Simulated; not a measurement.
# Rb6AgSn, PBE: a self-consistent calculation at fixed positions

Program: an electronic-structure code (development build), plane waves with its own PAW datasets. The cell is a known structure type with other elements put in, at an estimated volume. It was generated, and needn't be a real material.

## Input

Lengths are in Å, energies in eV and positions fractional. Keys for the starting density, mixing and convergence are left out.

```yaml
crystal:
  lattice:
    - [7.459692, 0.0, 0.0]
    - [-3.625276, 6.599792, 0.0]
    - [0.098636, -3.935905, 7.04809]
  atoms:
    - { symbol: Rb, position: [0.2508, 0.8537, 0.7367] }
    - { symbol: Rb, position: [0.7492, 0.1463, 0.2633] }
    - { symbol: Rb, position: [0.5758, 0.4399, 0.7232] }
    - { symbol: Rb, position: [0.4242, 0.5601, 0.2768] }
    - { symbol: Rb, position: [0.8644, 0.1243, 0.7376] }
    - { symbol: Rb, position: [0.1356, 0.8757, 0.2624] }
    - { symbol: Ag, position: [0.0, 0.0, 0.0] }
    - { symbol: Sn, position: [0.5, 0.0, 0.5] }
kpoints:
  mp_grid: { grid: [3, 3, 3], shift: [0.5, 0.5, 0.5] }
magnetization:
  spin_polarized: false
scf:
  occupations: { method: methfessel_paxton, width: 0.0144 }
  lower_state_search: "off"
hamiltonian:
  pseudopotentials: { kind: paw }
  xc: pbe
basis:
  ecutwfc: 420
```

## Result

- Free energy: -33212.0101 eV per cell, -4151.5013 eV per atom (its zero depends on the PAW datasets)
- Energy extrapolated to zero smearing: -33212.0100 eV per cell
- Valence electrons: 87
- k-points at the start of the run: 14
- Spin: not polarised

Electrons near each atom are the smooth valence density's integral over a sphere (radii in Å: Rb 1.40, Ag 1.40, Sn 1.40). The spheres may overlap, only waves up to 11 Å⁻¹ are summed, and the values aren't ionic charges.

| Atom | Electrons |
|---|---|
| Rb 1 | 7.56 |
| Rb 2 | 7.56 |
| Rb 3 | 7.55 |
| Rb 4 | 7.55 |
| Rb 5 | 7.56 |
| Rb 6 | 7.56 |
| Ag 7 | 18.10 |
| Sn 8 | 12.68 |

Long-wave Fourier components of the smooth valence density, as its integral over the cell times exp(-iG·r), in electrons:

| h k l | d, Å | Re | Im |
|---|---|---|---|
| 0 0 1 | 7.048 | -0.03 | 0.00 |
| 1 0 0 | 6.333 | 1.51 | 0.00 |
| 1 -1 0 | 6.191 | 2.02 | 0.00 |
| 0 1 -1 | 6.174 | 1.74 | 0.00 |
| 0 1 0 | 5.762 | 34.6 | 0.00 |
| 1 -1 1 | 5.476 | 33.0 | 0.00 |
| 1 0 -1 | 5.429 | 32.8 | 0.00 |
| 1 0 1 | 4.218 | 24.8 | 0.00 |
| 1 -1 -1 | 4.114 | 21.4 | 0.00 |
| 0 1 -2 | 3.996 | 21.7 | 0.00 |
| 1 1 -1 | 3.807 | 14.4 | 0.00 |
| 1 -2 1 | 3.760 | 6.82 | 0.00 |
| 2 -1 0 | 3.728 | 7.18 | 0.00 |
| 0 1 1 | 3.670 | 7.98 | 0.00 |

This state isn't known to be the ground state.
